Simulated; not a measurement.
# S2Rh4, PBE: a self-consistent calculation at fixed positions

Program: an electronic-structure code (development build), plane waves with its own PAW datasets. The cell is a known structure type with other elements put in, then strained and with its atoms displaced. It was generated, and needn't be a real material.

## Input

Lengths are in Å, energies in eV and positions fractional. Keys for the starting density, mixing and convergence are left out.

```yaml
crystal:
  lattice:
    - [-0.1332, 3.763463, 3.776909]
    - [3.774809, -0.02835, 3.672059]
    - [3.830498, 3.714303, -0.084039]
  atoms:
    - { symbol: S, position: [0.033786, 0.978888, 0.077316] }
    - { symbol: S, position: [0.189863, 0.310658, 0.229105] }
    - { symbol: Rh, position: [0.701451, 0.586249, 0.644804] }
    - { symbol: Rh, position: [0.150304, 0.584128, 0.5847] }
    - { symbol: Rh, position: [0.620381, 0.554513, 0.115262] }
    - { symbol: Rh, position: [0.765956, 0.115302, 0.618992] }
kpoints:
  mp_grid: { grid: [4, 4, 4], shift: [0.0, 0.5, 0.0] }
magnetization:
  spin_polarized: false
scf:
  occupations: { method: fermi_dirac, width: 0.0511 }
  lower_state_search: "off"
hamiltonian:
  pseudopotentials: { kind: paw }
  xc: pbe
basis:
  ecutwfc: 420
```

## Result

- Free energy: -27410.0602 eV per cell, -4568.3434 eV per atom (its zero depends on the PAW datasets)
- Energy extrapolated to zero smearing: -27410.0173 eV per cell
- Valence electrons: 80
- k-points at the start of the run: 32
- Spin: not polarised

Electrons near each atom are the smooth valence density's integral over a sphere (radii in Å: S 1.32, Rh 1.40). The spheres may overlap, only waves up to 11 Å⁻¹ are summed, and the values aren't ionic charges.

| Atom | Electrons |
|---|---|
| S 1 | 5.01 |
| S 2 | 5.05 |
| Rh 3 | 16.50 |
| Rh 4 | 16.26 |
| Rh 5 | 16.20 |
| Rh 6 | 16.16 |

Long-wave Fourier components of the smooth valence density, as its integral over the cell times exp(-iG·r), in electrons:

| h k l | d, Å | Re | Im |
|---|---|---|---|
| 1 0 0 | 4.491 | 0.85 | 20.2 |
| 0 0 1 | 4.415 | -15.6 | 11.9 |
| 0 1 0 | 4.331 | -23.1 | 6.08 |
| 1 1 1 | 4.289 | -7.26 | -17.7 |
| 0 1 1 | 3.865 | 0.18 | -0.28 |
| 1 1 0 | 3.763 | 10.7 | -2.61 |
| 1 0 1 | 3.752 | -19.1 | 2.48 |
| 1 0 -1 | 2.765 | 0.43 | -6.02 |
| 1 -1 0 | 2.720 | 4.97 | 2.03 |
| 1 1 2 | 2.666 | 1.42 | -3.06 |
| 2 1 1 | 2.663 | -5.49 | 0.52 |
| 0 1 -1 | 2.651 | 3.34 | -0.01 |
| 1 2 1 | 2.632 | 0.26 | 19.4 |
| 1 -1 -1 | 2.366 | 16.9 | 1.68 |

This state isn't known to be the ground state.
